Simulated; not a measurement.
# Cu4Te4, a composed functional: a self-consistent calculation at fixed positions

Program: an electronic-structure code (development build), plane waves with its own PAW datasets. The cell is strained, with displaced atoms. It was generated, and needn't be a real material.

## Input

Lengths are in Å, energies in eV and positions fractional. Keys for the starting density, mixing and convergence are left out.

```yaml
crystal:
  lattice:
    - [6.494184, 0.183832, -0.077651]
    - [0.119214, 3.979984, 0.038839]
    - [3.161491, 0.15794, 6.739997]
  atoms:
    - { symbol: Cu, position: [0.391006, 0.762352, 0.444685] }
    - { symbol: Cu, position: [0.893917, 0.744045, 0.460018] }
    - { symbol: Cu, position: [0.089651, 0.251044, 0.549169] }
    - { symbol: Cu, position: [0.595149, 0.255721, 0.554526] }
    - { symbol: Te, position: [0.031545, 0.248253, 0.220158] }
    - { symbol: Te, position: [0.525778, 0.256967, 0.21947] }
    - { symbol: Te, position: [0.487015, 0.747313, 0.76365] }
    - { symbol: Te, position: [0.995492, 0.736449, 0.774141] }
kpoints:
  mp_grid: { grid: [3, 5, 3], shift: [0.5, 0.0, 0.0] }
magnetization:
  spin_polarized: false
scf:
  occupations: { method: fermi_dirac }
  lower_state_search: "off"
hamiltonian:
  pseudopotentials: { kind: paw }
  xc: { exchange: { rpbe: 0.16, rpw86: 0.84 }, correlation: lyp }
basis:
  ecutwfc: 420
```

## Result

- Free energy: -54682.1404 eV per cell, -6835.2675 eV per atom (its zero depends on the PAW datasets)
- Energy extrapolated to zero smearing: -54682.1011 eV per cell
- Valence electrons: 140
- k-points at the start of the run: 23
- Spin: not polarised

Electrons near each atom are the smooth valence density's integral over a sphere (radii in Å: Cu 1.40, Te 1.40). The spheres may overlap, only waves up to 11 Å⁻¹ are summed, and the values aren't ionic charges.

| Atom | Electrons |
|---|---|
| Cu 1 | 18.75 |
| Cu 2 | 18.75 |
| Cu 3 | 18.79 |
| Cu 4 | 18.79 |
| Te 5 | 14.17 |
| Te 6 | 14.18 |
| Te 7 | 14.24 |
| Te 8 | 14.20 |

Long-wave Fourier components of the smooth valence density, as its integral over the cell times exp(-iG·r), in electrons:

| h k l | d, Å | Re | Im |
|---|---|---|---|
| 0 0 1 | 6.776 | -59.3 | 1.19 |
| 1 0 0 | 5.908 | 0.48 | -0.94 |
| 1 0 1 | 5.792 | -1.55 | 0.28 |
| 0 1 0 | 3.974 | -1.58 | -0.09 |
| 1 0 -1 | 3.752 | 0.91 | -1.26 |
| 1 0 2 | 3.663 | 4.96 | 2.02 |
| 0 1 1 | 3.459 | -22.5 | -2.85 |
| 0 1 -1 | 3.398 | 21.8 | -0.44 |
| 0 0 2 | 3.388 | 10.3 | -4.20 |
| 1 1 1 | 3.375 | -0.87 | 1.59 |
| 1 1 0 | 3.368 | -0.34 | -1.51 |
| 2 0 1 | 3.242 | -3.35 | 0.25 |
| 1 -1 0 | 3.232 | -1.93 | -1.39 |
| 1 -1 1 | 3.188 | 2.05 | -0.34 |

This state isn't known to be the ground state.
